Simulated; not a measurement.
# As6KAgRb2, PBEsol: a self-consistent calculation at fixed positions

Program: an electronic-structure code (development build), plane waves with its own PAW datasets. The cell is a known structure type with other elements put in, then strained and with its atoms displaced. It was generated, and needn't be a real material.

## Input

Lengths are in Å, energies in eV and positions fractional. Keys for the starting density, mixing and convergence are left out.

```yaml
crystal:
  lattice:
    - [-0.004761, 5.122478, 5.089131]
    - [5.029751, 0.103417, 4.980953]
    - [5.092737, 5.077286, 0.040431]
  atoms:
    - { symbol: As, position: [0.778837, 0.254693, 0.222659] }
    - { symbol: As, position: [0.230834, 0.757276, 0.244023] }
    - { symbol: As, position: [0.242511, 0.766108, 0.768866] }
    - { symbol: As, position: [0.763884, 0.235475, 0.778084] }
    - { symbol: As, position: [0.229677, 0.22993, 0.757453] }
    - { symbol: As, position: [0.770133, 0.770485, 0.231465] }
    - { symbol: K, position: [0.488572, 0.516371, 0.486951] }
    - { symbol: Ag, position: [0.005343, 0.995798, 0.004435] }
    - { symbol: Rb, position: [0.234362, 0.243186, 0.253143] }
    - { symbol: Rb, position: [0.76569, 0.736816, 0.744067] }
kpoints:
  mp_grid: { grid: [3, 3, 3], shift: [0.0, 0.0, 0.5] }
magnetization:
  spin_polarized: false
scf:
  occupations: { method: cold, width: 0.0552 }
  lower_state_search: "off"
hamiltonian:
  pseudopotentials: { kind: paw }
  xc: pbesol
basis:
  ecutwfc: 420
```

## Result

- Free energy: -44343.9248 eV per cell, -4434.3925 eV per atom (its zero depends on the PAW datasets)
- Energy extrapolated to zero smearing: -44343.9261 eV per cell
- Valence electrons: 136
- k-points at the start of the run: 14
- Spin: not polarised

Electrons near each atom are the smooth valence density's integral over a sphere (radii in Å: As 1.40, K 1.40, Ag 1.40, Rb 1.40). The spheres may overlap, only waves up to 11 Å⁻¹ are summed, and the values aren't ionic charges.

| Atom | Electrons |
|---|---|
| As 1 | 13.84 |
| As 2 | 13.92 |
| As 3 | 13.88 |
| As 4 | 13.85 |
| As 5 | 13.92 |
| As 6 | 13.92 |
| K 7 | 8.25 |
| Ag 8 | 18.94 |
| Rb 9 | 7.49 |
| Rb 10 | 7.49 |

Long-wave Fourier components of the smooth valence density, as its integral over the cell times exp(-iG·r), in electrons:

| h k l | d, Å | Re | Im |
|---|---|---|---|
| 1 0 0 | 5.883 | 19.8 | -1.25 |
| 1 1 1 | 5.875 | 18.7 | -1.17 |
| 0 0 1 | 5.812 | 17.7 | -1.13 |
| 0 1 0 | 5.716 | 15.1 | 1.17 |
| 0 1 1 | 5.063 | 35.9 | -0.47 |
| 1 0 1 | 5.046 | 35.9 | 1.18 |
| 1 1 0 | 5.013 | 36.0 | -3.49 |
| 2 1 1 | 3.610 | 8.81 | -3.81 |
| 1 1 2 | 3.595 | 8.77 | 6.10 |
| 1 0 -1 | 3.587 | 8.80 | 4.44 |
| 1 -1 0 | 3.553 | 7.97 | -0.24 |
| 1 2 1 | 3.538 | 8.80 | 3.80 |
| 0 1 -1 | 3.505 | 7.96 | -3.00 |
| 2 1 2 | 3.073 | 8.05 | -1.55 |

This state isn't known to be the ground state.
